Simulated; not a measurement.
# Ge2Zn2Na4, r2SCAN: a self-consistent calculation at fixed positions

Program: an electronic-structure code (development build), plane waves with its own PAW datasets. The cell matches entry 2212047 of the Crystallography Open Database, at 1.001 times its volume per atom.

## Input

Lengths are in Å, energies in eV and positions fractional. Keys for the starting density, mixing and convergence are left out.

```yaml
crystal:
  lattice:
    - [4.59735676, 3.71091443, 0.0]
    - [4.59735676, -3.71091443, 0.0]
    - [0.0, 0.0, -5.50170397]
  atoms:
    - { symbol: Ge, position: [0.76858, 0.23142, 0.75] }
    - { symbol: Ge, position: [0.23142, 0.76858, 0.25] }
    - { symbol: Zn, position: [0.5, 0.5, 0.0] }
    - { symbol: Zn, position: [0.5, 0.5, 0.5] }
    - { symbol: Na, position: [0.31534, 0.03424, 0.75] }
    - { symbol: Na, position: [0.68466, 0.96576, 0.25] }
    - { symbol: Na, position: [0.03424, 0.31534, 0.25] }
    - { symbol: Na, position: [0.96576, 0.68466, 0.75] }
kpoints:
  mp_grid: { grid: [3, 3, 3], shift: [0.5, 0.5, 0.5] }
magnetization:
  spin_polarized: false
scf:
  occupations: { method: gaussian, width: 0.1445 }
  lower_state_search: "off"
hamiltonian:
  pseudopotentials: { kind: paw }
  xc: r2scan
basis:
  ecutwfc: 500
```

## Result

- Free energy: -21213.2094 eV per cell, -2651.6512 eV per atom (its zero depends on the PAW datasets)
- Energy extrapolated to zero smearing: -21213.2094 eV per cell
- Valence electrons: 88
- k-points at the start of the run: 8
- Spin: not polarised

Electrons near each atom are the smooth valence density's integral over a sphere (radii in Å: Ge 1.40, Zn 1.40, Na 1.40). The spheres may overlap, only waves up to 11 Å⁻¹ are summed, and the values aren't ionic charges.

| Atom | Electrons |
|---|---|
| Ge 1 | 12.95 |
| Ge 2 | 12.95 |
| Zn 3 | 11.27 |
| Zn 4 | 11.27 |
| Na 5 | 8.23 |
| Na 6 | 8.23 |
| Na 7 | 8.23 |
| Na 8 | 8.23 |

Long-wave Fourier components of the smooth valence density, as its integral over the cell times exp(-iG·r), in electrons:

| h k l | d, Å | Re | Im |
|---|---|---|---|
| 0 1 0 | 5.775 | -9.21 | 0.00 |
| 1 0 0 | 5.775 | -9.21 | 0.00 |
| 1 1 0 | 4.597 | 26.0 | 0.00 |
| 0 1 1 | 3.983 | 12.1 | 0.00 |
| 0 1 -1 | 3.983 | -12.1 | 0.00 |
| 1 0 1 | 3.983 | -12.1 | 0.00 |
| 1 0 -1 | 3.983 | 12.1 | 0.00 |
| 1 -1 0 | 3.711 | -8.22 | 0.00 |
| 1 -1 1 | 3.076 | 21.9 | 0.00 |
| 1 -1 -1 | 3.076 | -21.9 | 0.00 |
| 0 2 0 | 2.888 | 1.16 | 0.00 |
| 2 0 0 | 2.888 | 1.16 | 0.00 |
| 1 2 0 | 2.833 | -30.4 | 0.00 |
| 2 1 0 | 2.833 | -30.4 | 0.00 |

This state isn't known to be the ground state.
